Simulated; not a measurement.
# Mn, a composed functional: a self-consistent calculation at fixed positions

Program: an electronic-structure code (development build), plane waves with its own PAW datasets. The system is an isolated atom, molecule or cluster in a periodic box.

## Input

Lengths are in Å, energies in eV and positions fractional. Keys for the starting density, mixing and convergence are left out.

```yaml
crystal:
  lattice:
    - [11.938293, 0.0, 0.0]
    - [0.0, 8.908744, 0.0]
    - [0.0, 0.0, 9.331831]
  atoms:
    - { symbol: Mn, position: [0.757835, 0.279429, 0.097643] }
kpoints:
  mp_grid: { grid: [1, 1, 1], shift: [0.0, 0.0, 0.0] }
magnetization:
  spin_polarized: false
scf:
  occupations: { method: fermi_dirac }
  lower_state_search: "off"
hamiltonian:
  pseudopotentials: { kind: paw }
  xc:
    exchange: { pbe: { weight: 1.0, kappa: 1.09, mu: 0.2055 } }
    correlation: lyp
basis:
  ecutwfc: 420
```

## Result

- Free energy: -3889.7611 eV per cell, -3889.7611 eV per atom (its zero depends on the PAW datasets)
- Energy extrapolated to zero smearing: -3889.3561 eV per cell
- Valence electrons: 15
- k-points at the start of the run: 1
- Spin: not polarised

Electrons near each atom are the smooth valence density's integral over a sphere (radii in Å: Mn 1.40). The spheres may overlap, only waves up to 11 Å⁻¹ are summed, and the values aren't ionic charges.

| Atom | Electrons |
|---|---|
| Mn 1 | 13.67 |

Long-wave Fourier components of the smooth valence density, as its integral over the cell times exp(-iG·r), in electrons:

| h k l | d, Å | Re | Im |
|---|---|---|---|
| 1 0 0 | 11.938 | 0.71 | 14.5 |
| 0 0 1 | 9.332 | 11.6 | -8.20 |
| 0 1 0 | 8.909 | -2.60 | -13.9 |
| 1 0 1 | 7.352 | 8.51 | 10.9 |
| 1 0 -1 | 7.352 | -7.40 | 11.7 |
| 1 1 0 | 7.140 | 13.4 | -3.19 |
| 1 -1 0 | 7.140 | -13.6 | -1.86 |
| 0 1 1 | 6.444 | -9.69 | -9.44 |
| 0 1 -1 | 6.444 | 5.62 | -12.3 |
| 2 0 0 | 5.969 | -13.3 | 1.31 |
| 1 1 1 | 5.670 | 8.72 | -9.88 |
| 1 1 -1 | 5.670 | 12.2 | 4.88 |
| 1 -1 1 | 5.670 | -11.7 | 6.06 |
| 1 -1 -1 | 5.670 | -9.65 | -8.98 |

This state isn't known to be the ground state.
